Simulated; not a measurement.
# Sb2O4, a composed functional: a self-consistent calculation at fixed positions

Program: an electronic-structure code (development build), plane waves with its own PAW datasets. The cell is a known structure type with other elements put in, at an estimated volume. It was generated, and needn't be a real material.

## Input

Lengths are in Å, energies in eV and positions fractional. Keys for the starting density, mixing and convergence are left out.

```yaml
crystal:
  lattice:
    - [5.284119, 0.0, 0.0]
    - [0.0, 5.284119, 0.0]
    - [0.0, 0.0, 3.309738]
  atoms:
    - { symbol: Sb, position: [0.0, 0.0, 0.0] }
    - { symbol: Sb, position: [0.5, 0.5, 0.5] }
    - { symbol: O, position: [0.3001, 0.3001, 0.0] }
    - { symbol: O, position: [0.1999, 0.8001, 0.5] }
    - { symbol: O, position: [0.6999, 0.6999, 0.0] }
    - { symbol: O, position: [0.8001, 0.1999, 0.5] }
kpoints:
  mp_grid: { grid: [4, 4, 5], shift: [0.0, 0.0, 0.5] }
magnetization:
  spin_polarized: false
scf:
  occupations: { method: fermi_dirac }
  lower_state_search: "off"
hamiltonian:
  pseudopotentials: { kind: paw }
  xc:
    exchange: { pbe: { weight: 1.0, kappa: 0.632, mu: 0.1431 } }
    correlation: lda
basis:
  ecutwfc: 420
```

## Result

- Free energy: -15216.2964 eV per cell, -2536.0494 eV per atom (its zero depends on the PAW datasets)
- Energy extrapolated to zero smearing: -15216.2589 eV per cell
- Valence electrons: 54
- k-points at the start of the run: 18
- Spin: not polarised

Electrons near each atom are the smooth valence density's integral over a sphere (radii in Å: Sb 1.40, O 0.95). The spheres may overlap, only waves up to 11 Å⁻¹ are summed, and the values aren't ionic charges.

| Atom | Electrons |
|---|---|
| Sb 1 | 12.92 |
| Sb 2 | 12.92 |
| O 3 | 5.59 |
| O 4 | 5.59 |
| O 5 | 5.59 |
| O 6 | 5.59 |

Long-wave Fourier components of the smooth valence density, as the integral over the cell of the density times exp(-iG·r), in electrons:

| h k l | d, Å | Re | Im |
|---|---|---|---|
| 1 1 0 | 3.736 | 22.0 | 0.00 |
| 1 -1 0 | 3.736 | 22.0 | 0.00 |
| 0 1 1 | 2.805 | 11.2 | 0.00 |
| 0 1 -1 | 2.805 | 11.2 | 0.00 |
| 1 0 1 | 2.805 | 11.2 | 0.00 |
| 1 0 -1 | 2.805 | 11.2 | 0.00 |
| 0 2 0 | 2.642 | 2.74 | 0.00 |
| 2 0 0 | 2.642 | 2.74 | 0.00 |
| 1 1 1 | 2.478 | -14.0 | 0.00 |
| 1 1 -1 | 2.478 | -14.0 | 0.00 |
| 1 -1 1 | 2.478 | 14.0 | 0.00 |
| 1 -1 -1 | 2.478 | 14.0 | 0.00 |
| 1 2 0 | 2.363 | 8.29 | 0.00 |
| 1 -2 0 | 2.363 | -8.29 | 0.00 |

This state isn't known to be the ground state.
